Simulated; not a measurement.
# Re5Hf, PBEsol: a self-consistent calculation at fixed positions

Program: an electronic-structure code (development build), plane waves with its own PAW datasets. The cell is a known structure type with other elements put in, at an estimated volume. It was generated, and needn't be a real material.

## Input

Lengths are in Å, energies in eV and positions fractional. Keys for the starting density, mixing and convergence are left out.

```yaml
crystal:
  lattice:
    - [0.0, 3.552552, 3.552552]
    - [3.552552, 0.0, 3.552552]
    - [3.552552, 3.552552, 0.0]
  atoms:
    - { symbol: Re, position: [0.25, 0.25, 0.25] }
    - { symbol: Re, position: [0.625, 0.625, 0.625] }
    - { symbol: Re, position: [0.125, 0.625, 0.625] }
    - { symbol: Re, position: [0.625, 0.625, 0.125] }
    - { symbol: Re, position: [0.625, 0.125, 0.625] }
    - { symbol: Hf, position: [0.0, 0.0, 0.0] }
kpoints:
  mp_grid: { grid: [5, 5, 5], shift: [0.0, 0.0, 0.0] }
magnetization:
  spin_polarized: false
scf:
  occupations: { method: fermi_dirac }
  lower_state_search: "off"
hamiltonian:
  pseudopotentials: { kind: paw }
  xc: pbesol
basis:
  ecutwfc: 420
```

## Result

- Free energy: -69283.5257 eV per cell, -11547.2543 eV per atom (its zero depends on the PAW datasets)
- Energy extrapolated to zero smearing: -69283.4480 eV per cell
- Valence electrons: 101
- k-points at the start of the run: 10
- Spin: not polarised

Electrons near each atom are the smooth valence density's integral over a sphere (radii in Å: Re 1.40, Hf 1.40). The spheres may overlap, only waves up to 11 Å⁻¹ are summed, and the values aren't ionic charges.

| Atom | Electrons |
|---|---|
| Re 1 | 13.58 |
| Re 2 | 14.41 |
| Re 3 | 14.41 |
| Re 4 | 14.41 |
| Re 5 | 14.41 |
| Hf 6 | 24.30 |

Long-wave Fourier components of the smooth valence density, as its integral over the cell times exp(-iG·r), in electrons:

| h k l | d, Å | Re | Im |
|---|---|---|---|
| 0 0 1 | 4.102 | 5.46 | 4.47 |
| 0 1 0 | 4.102 | 5.46 | 4.47 |
| 1 0 0 | 4.102 | 5.46 | 4.47 |
| 1 1 1 | 4.102 | 5.46 | -4.47 |
| 0 1 1 | 3.553 | 9.63 | 0.00 |
| 1 0 1 | 3.553 | 9.63 | 0.00 |
| 1 1 0 | 3.553 | 9.63 | 0.00 |
| 0 1 -1 | 2.512 | 21.8 | 0.00 |
| 1 0 -1 | 2.512 | 21.8 | 0.00 |
| 1 1 2 | 2.512 | 21.8 | 0.00 |
| 1 2 1 | 2.512 | 21.8 | 0.00 |
| 1 -1 0 | 2.512 | 21.8 | 0.00 |
| 2 1 1 | 2.512 | 21.8 | 0.00 |
| 0 1 2 | 2.142 | 20.3 | 12.3 |

This state isn't known to be the ground state.
